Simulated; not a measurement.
# Sr2CuO2Cl2, r2SCAN: a self-consistent calculation at fixed positions

Program: an electronic-structure code (development build), plane waves with its own PAW datasets. The cell matches entry 2002194 of the Crystallography Open Database, at 0.987 times its volume per atom.

## Input

Lengths are in Å, energies in eV and positions fractional. Keys for the starting density, mixing and convergence are left out.

```yaml
crystal:
  lattice:
    - [-1.97858768, 1.97858768, 7.77398297]
    - [1.97858768, -1.97858768, 7.77398297]
    - [1.97858768, 1.97858768, -7.77398297]
  atoms:
    - { symbol: Sr, position: [0.3922, 0.3922, 0.0] }
    - { symbol: Sr, position: [0.6078, 0.6078, 0.0] }
    - { symbol: Cu, position: [0.0, 0.0, 0.0] }
    - { symbol: O, position: [0.5, 0.0, 0.5] }
    - { symbol: O, position: [0.0, 0.5, 0.5] }
    - { symbol: Cl, position: [0.1832, 0.1832, 0.0] }
    - { symbol: Cl, position: [0.8168, 0.8168, 0.0] }
kpoints:
  mp_grid: { grid: [5, 5, 6], shift: [0.5, 0.5, 0.5] }
magnetization:
  spin_polarized: false
scf:
  occupations: { method: gaussian, width: 0.0149 }
hamiltonian:
  pseudopotentials: { kind: paw }
  xc: r2scan
basis:
  ecutwfc: 500
```

## Result

- Free energy: -17057.0683 eV per cell, -2436.7240 eV per atom (its zero depends on the PAW datasets)
- Energy extrapolated to zero smearing: -17057.0682 eV per cell
- Valence electrons: 65
- k-points at the start of the run: 45
- Spin: not polarised

Electrons near each atom are the smooth valence density's integral over a sphere (radii in Å: Sr 1.40, Cu 1.40, O 0.95, Cl 1.28). The spheres may overlap, only waves up to 11 Å⁻¹ are summed, and the values aren't ionic charges.

| Atom | Electrons |
|---|---|
| Sr 1 | 8.09 |
| Sr 2 | 8.09 |
| Cu 3 | 18.97 |
| O 4 | 5.70 |
| O 5 | 5.70 |
| Cl 6 | 6.28 |
| Cl 7 | 6.28 |

Long-wave Fourier components of the smooth valence density, as its integral over the cell times exp(-iG·r), in electrons:

| h k l | d, Å | Re | Im |
|---|---|---|---|
| 1 1 -1 | 7.774 | 25.0 | 0.00 |
| 2 2 -2 | 3.887 | 14.4 | 0.00 |
| 0 1 0 | 3.835 | 10.4 | 0.00 |
| 0 1 -1 | 3.835 | 10.4 | 0.00 |
| 1 0 0 | 3.835 | 10.4 | 0.00 |
| 1 0 -1 | 3.835 | 10.4 | 0.00 |
| 1 2 -2 | 3.145 | 11.9 | 0.00 |
| 1 2 -1 | 3.145 | 11.9 | 0.00 |
| 2 1 -2 | 3.145 | 11.9 | 0.00 |
| 2 1 -1 | 3.145 | 11.9 | 0.00 |
| 0 0 1 | 2.798 | 20.3 | 0.00 |
| 1 -1 0 | 2.798 | 20.3 | 0.00 |
| 0 2 -1 | 2.633 | 3.22 | 0.00 |
| 1 1 0 | 2.633 | 3.22 | 0.00 |

This state isn't known to be the ground state.
